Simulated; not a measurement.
# Se4CrNb2, HSE06: a self-consistent calculation at fixed positions

Program: an electronic-structure code (development build), plane waves with its own PAW datasets. The cell is strained, with displaced atoms. It was generated, and needn't be a real material.

## Input

Lengths are in Å, energies in eV and positions fractional. Keys for the starting density, mixing and convergence are left out.

```yaml
crystal:
  lattice:
    - [-2.0e-05, 3.476152, 0.000874]
    - [3.970255, -1.73672, 5.488471]
    - [3.037538, -0.001397, -5.488776]
  atoms:
    - { symbol: Se, position: [0.622059, 0.280153, 0.009956] }
    - { symbol: Se, position: [0.368561, 0.719437, 0.039254] }
    - { symbol: Cr, position: [0.977756, 0.998896, 0.982068] }
    - { symbol: Se, position: [0.917098, 0.776714, 0.527028] }
    - { symbol: Se, position: [0.10563, 0.190459, 0.448399] }
    - { symbol: Nb, position: [0.287771, 0.511173, 0.305916] }
    - { symbol: Nb, position: [0.758439, 0.48838, 0.668361] }
kpoints:
  mp_grid: { grid: [4, 2, 2], shift: [0, 0, 0] }
magnetization:
  spin_polarized: false
scf:
  occupations: { method: fermi_dirac }
hamiltonian:
  pseudopotentials: { kind: paw }
  xc: hse06
total_charge: -1
basis:
  ecutwfc: 420
```

## Result

The hybrid ran on the mesh above. Its free energy and density were then corrected to a 5×3×3 mesh, by adding the change that a PBE run showed between the two meshes.

- Free energy: -34357.2217 eV per cell, -4908.1745 eV per atom (its zero depends on the PAW datasets)
- Valence electrons: 105
- k-points at the start of the run: 12
- Spin: not polarised

Electrons near each atom are the smooth valence density's integral over a sphere (radii in Å: Se 1.40, Cr 1.40, Nb 1.40). The spheres may overlap, only waves up to 11 Å⁻¹ are summed, and the values aren't ionic charges.

| Atom | Electrons |
|---|---|
| Se 1 | 15.42 |
| Se 2 | 15.24 |
| Cr 3 | 13.31 |
| Se 4 | 15.51 |
| Se 5 | 15.30 |
| Nb 6 | 11.79 |
| Nb 7 | 11.51 |

Long-wave Fourier components of the smooth valence density, as its integral over the cell times exp(-iG·r), in electrons:

| h k l | d, Å | Re | Im |
|---|---|---|---|
| 0 1 0 | 6.131 | -7.00 | 0.83 |
| 0 0 1 | 5.678 | 3.77 | -5.81 |
| 0 1 -1 | 5.489 | 11.1 | -3.12 |
| 0 1 1 | 3.491 | 3.98 | 0.15 |
| 0 2 -1 | 3.360 | 7.22 | -0.98 |
| 1 0 0 | 3.345 | 11.5 | -0.27 |
| 1 -1 0 | 3.344 | 14.4 | -2.12 |
| 0 1 -2 | 3.134 | 6.30 | -5.87 |
| 0 2 0 | 3.066 | -15.8 | -3.82 |
| 1 0 -1 | 3.041 | -6.05 | -3.03 |
| 1 -1 1 | 3.039 | -1.85 | 4.05 |
| 0 0 2 | 2.839 | 38.7 | -2.74 |
| 1 -1 -1 | 2.746 | -32.8 | 4.90 |
| 1 0 1 | 2.746 | -36.7 | 4.78 |

This state isn't known to be the ground state.
